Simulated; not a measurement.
# Ag3, HSE06: a self-consistent calculation at fixed positions

Program: an electronic-structure code (development build), plane waves with its own PAW datasets. The cell is a known structure type with other elements put in, at an estimated volume. It was generated, and needn't be a real material.

## Input

Lengths are in Å, energies in eV and positions fractional. Keys for the starting density, mixing and convergence are left out.

```yaml
crystal:
  lattice:
    - [0.0, 3.931765, 0.0]
    - [3.51035, -1.965882, 0.0]
    - [-0.108152, 0.0, -3.280906]
  atoms:
    - { symbol: Ag, position: [0.324, 0.648, 0.325] }
    - { symbol: Ag, position: [0.676, 0.352, 0.675] }
    - { symbol: Ag, position: [0.0, 0.0, 0.0] }
kpoints:
  mp_grid: { grid: [3, 3, 4], shift: [0, 0, 0] }
magnetization:
  spin_polarized: false
scf:
  occupations: { method: gaussian, width: 0.179 }
hamiltonian:
  pseudopotentials: { kind: paw }
  xc: hse06
basis:
  ecutwfc: 420
```

## Result

The hybrid ran on the mesh above. Its free energy and density were then corrected to a 5×5×6 mesh, by adding the change that a PBE run showed between the two meshes.

- Free energy: -22779.7537 eV per cell, -7593.2512 eV per atom (its zero depends on the PAW datasets)
- Valence electrons: 57
- k-points at the start of the run: 14
- Spin: not polarised

Electrons near each atom are the smooth valence density's integral over a sphere (radii in Å: Ag 1.40). The spheres may overlap, only waves up to 11 Å⁻¹ are summed, and the values aren't ionic charges.

| Atom | Electrons |
|---|---|
| Ag 1 | 18.46 |
| Ag 2 | 18.46 |
| Ag 3 | 18.48 |

Long-wave Fourier components of the smooth valence density, as its integral over the cell times exp(-iG·r), in electrons:

| h k l | d, Å | Re | Im |
|---|---|---|---|
| 0 1 0 | 3.508 | -2.75 | 0.00 |
| 1 -1 0 | 3.430 | 1.43 | 0.00 |
| 1 0 0 | 3.430 | 1.43 | 0.00 |
| 0 0 1 | 3.281 | 1.24 | 0.00 |
| 0 1 -1 | 2.437 | 1.22 | 0.00 |
| 1 0 -1 | 2.390 | 31.1 | 0.00 |
| 1 -1 1 | 2.390 | 31.1 | 0.00 |
| 0 1 1 | 2.358 | 30.3 | 0.00 |
| 1 -1 -1 | 2.352 | -1.90 | 0.00 |
| 1 0 1 | 2.352 | -1.90 | 0.00 |
| 1 1 0 | 2.010 | 25.0 | 0.00 |
| 1 -2 0 | 2.010 | 25.0 | 0.00 |
| 2 -1 0 | 1.966 | 24.5 | 0.00 |
| 0 2 0 | 1.754 | 2.95 | 0.00 |

This state isn't known to be the ground state.
